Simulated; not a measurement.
# W3Al6, a composed functional: a self-consistent calculation at fixed positions

Program: an electronic-structure code (development build), plane waves with its own PAW datasets. The cell matches entry 1528542 of the Crystallography Open Database, at 1.012 times its volume per atom.

## Input

Lengths are in Å, energies in eV and positions fractional. Keys for the starting density, mixing and convergence are left out.

```yaml
crystal:
  lattice:
    - [4.761271, 0.0, 0.0]
    - [-2.380635, 4.123386, 0.0]
    - [0.0, 0.0, 6.632265]
  atoms:
    - { symbol: W, position: [0.5, 0.5, 0.1667] }
    - { symbol: W, position: [0.0, 0.5, 0.83337] }
    - { symbol: W, position: [0.5, 0.0, 0.50003] }
    - { symbol: Al, position: [0.8382, 0.1618, 0.1667] }
    - { symbol: Al, position: [0.6764, 0.8382, 0.83337] }
    - { symbol: Al, position: [0.8382, 0.6764, 0.50003] }
    - { symbol: Al, position: [0.1618, 0.8382, 0.1667] }
    - { symbol: Al, position: [0.3236, 0.1618, 0.83337] }
    - { symbol: Al, position: [0.1618, 0.3236, 0.50003] }
kpoints:
  mp_grid: { grid: [3, 3, 2], shift: [0, 0, 0] }
magnetization:
  spin_polarized: false
scf:
  occupations: { method: gaussian, width: 0.2816 }
hamiltonian:
  pseudopotentials: { kind: paw }
  xc: { preset: r2scan0, exx: 0.073 }
basis:
  ecutwfc: 500
```

## Result

The hybrid ran on the mesh above. Its free energy and density were then corrected to a 5×5×3 mesh, by adding the change that an r2SCAN run showed between the two meshes.

- Free energy: -34430.3780 eV per cell, -3825.5976 eV per atom (its zero depends on the PAW datasets)
- Valence electrons: 60
- k-points at the start of the run: 6
- Spin: not polarised

Electrons near each atom are the smooth valence density's integral over a sphere (radii in Å: W 1.40, Al 1.40). The spheres may overlap, only waves up to 11 Å⁻¹ are summed, and the values aren't ionic charges.

| Atom | Electrons |
|---|---|
| W 1 | 12.56 |
| W 2 | 12.56 |
| W 3 | 12.56 |
| Al 4 | 2.63 |
| Al 5 | 2.63 |
| Al 6 | 2.63 |
| Al 7 | 2.63 |
| Al 8 | 2.63 |
| Al 9 | 2.63 |

Long-wave Fourier components of the smooth valence density, as its integral over the cell times exp(-iG·r), in electrons:

| h k l | d, Å | Re | Im |
|---|---|---|---|
| 1 -1 0 | 4.123 | -8.25 | 0.00 |
| 1 0 0 | 4.123 | -8.25 | 0.00 |
| 0 1 0 | 4.123 | -8.25 | 0.00 |
| 1 -1 1 | 3.502 | 7.74 | -13.4 |
| 1 -1 -1 | 3.502 | 7.74 | 13.4 |
| 1 0 1 | 3.502 | 7.75 | 13.4 |
| 1 0 -1 | 3.502 | 7.75 | -13.4 |
| 0 1 1 | 3.502 | -15.5 | 0.00 |
| 0 1 -1 | 3.502 | -15.5 | 0.00 |
| 1 -1 2 | 2.584 | -5.82 | -10.1 |
| 1 -1 -2 | 2.584 | -5.82 | 10.1 |
| 0 1 2 | 2.584 | 11.6 | 0.00 |
| 0 1 -2 | 2.584 | 11.6 | 0.00 |
| 1 0 2 | 2.584 | -5.81 | 10.1 |

This state isn't known to be the ground state.
